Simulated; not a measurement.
# DyGa2, PBEsol: a self-consistent calculation at fixed positions

Program: an electronic-structure code (development build), plane waves with its own PAW datasets. The cell is a known structure type with other elements put in, at an estimated volume. It was generated, and needn't be a real material.

## Input

Lengths are in Å, energies in eV and positions fractional. Keys for the starting density, mixing and convergence are left out.

```yaml
crystal:
  lattice:
    - [1.915153, 3.317141, 0.0]
    - [-1.915153, 3.317141, 0.0]
    - [0.0, 0.0, 4.473352]
  atoms:
    - { symbol: Dy, position: [0.0, 0.0, 0.0] }
    - { symbol: Ga, position: [0.3333, 0.3334, 0.5] }
    - { symbol: Ga, position: [0.6666, 0.6667, 0.5] }
kpoints:
  mp_grid: { grid: [5, 5, 4], shift: [0.0, 0.0, 0.0] }
magnetization:
  spin_polarized: false
scf:
  occupations: { method: fermi_dirac }
  lower_state_search: "off"
hamiltonian:
  pseudopotentials: { kind: paw }
  xc: pbesol
basis:
  ecutwfc: 420
```

## Result

- Free energy: -17980.5044 eV per cell, -5993.5015 eV per atom (its zero depends on the PAW datasets)
- Energy extrapolated to zero smearing: -17980.1172 eV per cell
- Valence electrons: 46
- k-points at the start of the run: 27
- Spin: not polarised

Electrons near each atom are the smooth valence density's integral over a sphere (radii in Å: Dy 1.40, Ga 1.40). The spheres may overlap, only waves up to 11 Å⁻¹ are summed, and the values aren't ionic charges.

| Atom | Electrons |
|---|---|
| Dy 1 | 17.96 |
| Ga 2 | 12.72 |
| Ga 3 | 12.72 |

Long-wave Fourier components of the smooth valence density, as its integral over the cell times exp(-iG·r), in electrons:

| h k l | d, Å | Re | Im |
|---|---|---|---|
| 0 0 1 | 4.473 | -5.91 | 0.00 |
| 0 1 0 | 3.317 | 3.90 | 0.00 |
| 1 0 0 | 3.317 | 3.90 | 0.00 |
| 1 1 0 | 3.317 | 3.90 | 0.00 |
| 0 1 1 | 2.664 | 20.0 | 0.00 |
| 0 1 -1 | 2.664 | 20.0 | 0.00 |
| 1 0 1 | 2.664 | 20.0 | 0.00 |
| 1 0 -1 | 2.664 | 20.0 | 0.00 |
| 1 1 1 | 2.664 | 20.0 | 0.00 |
| 1 1 -1 | 2.664 | 20.0 | 0.00 |
| 0 0 2 | 2.237 | 24.8 | 0.00 |
| 1 -1 0 | 1.915 | 21.5 | 0.01 |
| 1 2 0 | 1.915 | 21.5 | 0.00 |
| 2 1 0 | 1.915 | 21.5 | 0.00 |

This state isn't known to be the ground state.
